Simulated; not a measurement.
# Ni4Tm2Li2, r2SCAN +U: a self-consistent calculation at fixed positions

Program: an electronic-structure code (development build), plane waves with its own PAW datasets. The cell is a known structure type with other elements put in, at an estimated volume. It was generated, and needn't be a real material.

## Input

Lengths are in Å, energies in eV and positions fractional. Keys for the starting density, mixing and convergence are left out.

```yaml
crystal:
  lattice:
    - [3.7504615, 0.0, 0.0]
    - [1.87523025, -7.62242184, 0.0]
    - [0.0, 0.0, -3.81711687]
  atoms:
    - { symbol: Ni, position: [0.459, 0.082, 0.75] }
    - { symbol: Ni, position: [0.541, 0.918, 0.25] }
    - { symbol: Tm, position: [0.099, 0.802, 0.75] }
    - { symbol: Tm, position: [0.901, 0.198, 0.25] }
    - { symbol: Ni, position: [0.754, 0.492, 0.75] }
    - { symbol: Ni, position: [0.246, 0.508, 0.25] }
    - { symbol: Li, position: [0.316, 0.368, 0.75] }
    - { symbol: Li, position: [0.684, 0.632, 0.25] }
kpoints:
  mp_grid: { grid: [5, 3, 5], shift: [0.5, 0.0, 0.0] }
magnetization:
  spin_polarized: true
scf:
  occupations: { method: cold, width: 0.0901 }
hamiltonian:
  pseudopotentials: { kind: paw }
  xc: r2scan
  hubbard:
    projectors: all-electron-ortho-atomic
    sites:
      - { species: Ni, l: d, u_eff: 2.82 }
      - { species: Tm, l: f, u_eff: 3.61 }
basis:
  ecutwfc: 500
```

## Result

- Free energy: -49631.2154 eV per cell, -6203.9019 eV per atom (its zero depends on the PAW datasets)
- Energy extrapolated to zero smearing: -49631.2152 eV per cell
- Valence electrons: 124
- k-points at the start of the run: 38 (the crystal's symmetry wasn't imposed)
- Spin: collinear
- Total spin moment of the cell: about 4.1 μB

Electrons near each atom are the smooth valence density's integral over a sphere (radii in Å: Ni 1.38, Tm 1.40, Li 1.40). The spheres may overlap, only waves up to 11 Å⁻¹ are summed, and the values aren't ionic charges. The spin moments are the program's own, from other spheres that don't overlap.

| Atom | Electrons | Spin moment, μB |
|---|---|---|
| Ni 1 | 17.97 | 0.00 |
| Ni 2 | 17.97 | 0.00 |
| Tm 3 | 20.75 | 2.01 |
| Tm 4 | 20.75 | 2.01 |
| Ni 5 | 17.81 | -0.01 |
| Ni 6 | 17.81 | -0.01 |
| Li 7 | 4.11 | 0.00 |
| Li 8 | 4.11 | 0.00 |

Long-wave Fourier components of the smooth valence density, as its integral over the cell times exp(-iG·r), in electrons:

| h k l | d, Å | Re | Im |
|---|---|---|---|
| 0 1 0 | 7.622 | 5.52 | 0.00 |
| 0 2 0 | 3.811 | 17.3 | 0.00 |
| 1 0 0 | 3.642 | -1.75 | 0.00 |
| 1 1 0 | 3.642 | -1.75 | 0.00 |
| 0 1 1 | 3.413 | -12.8 | 0.00 |
| 0 1 -1 | 3.413 | 12.8 | 0.00 |
| 1 -1 0 | 3.018 | -27.2 | 0.00 |
| 1 2 0 | 3.018 | -27.2 | 0.00 |
| 0 2 1 | 2.697 | -1.64 | 0.00 |
| 0 2 -1 | 2.697 | 1.64 | 0.00 |
| 1 0 1 | 2.635 | 0.88 | 0.00 |
| 1 0 -1 | 2.635 | -0.88 | 0.00 |
| 1 1 1 | 2.635 | -0.88 | 0.00 |
| 1 1 -1 | 2.635 | 0.88 | 0.00 |

This state isn't known to be the ground state. An open f shell has many self-consistent states, and a run often ends in a higher one.
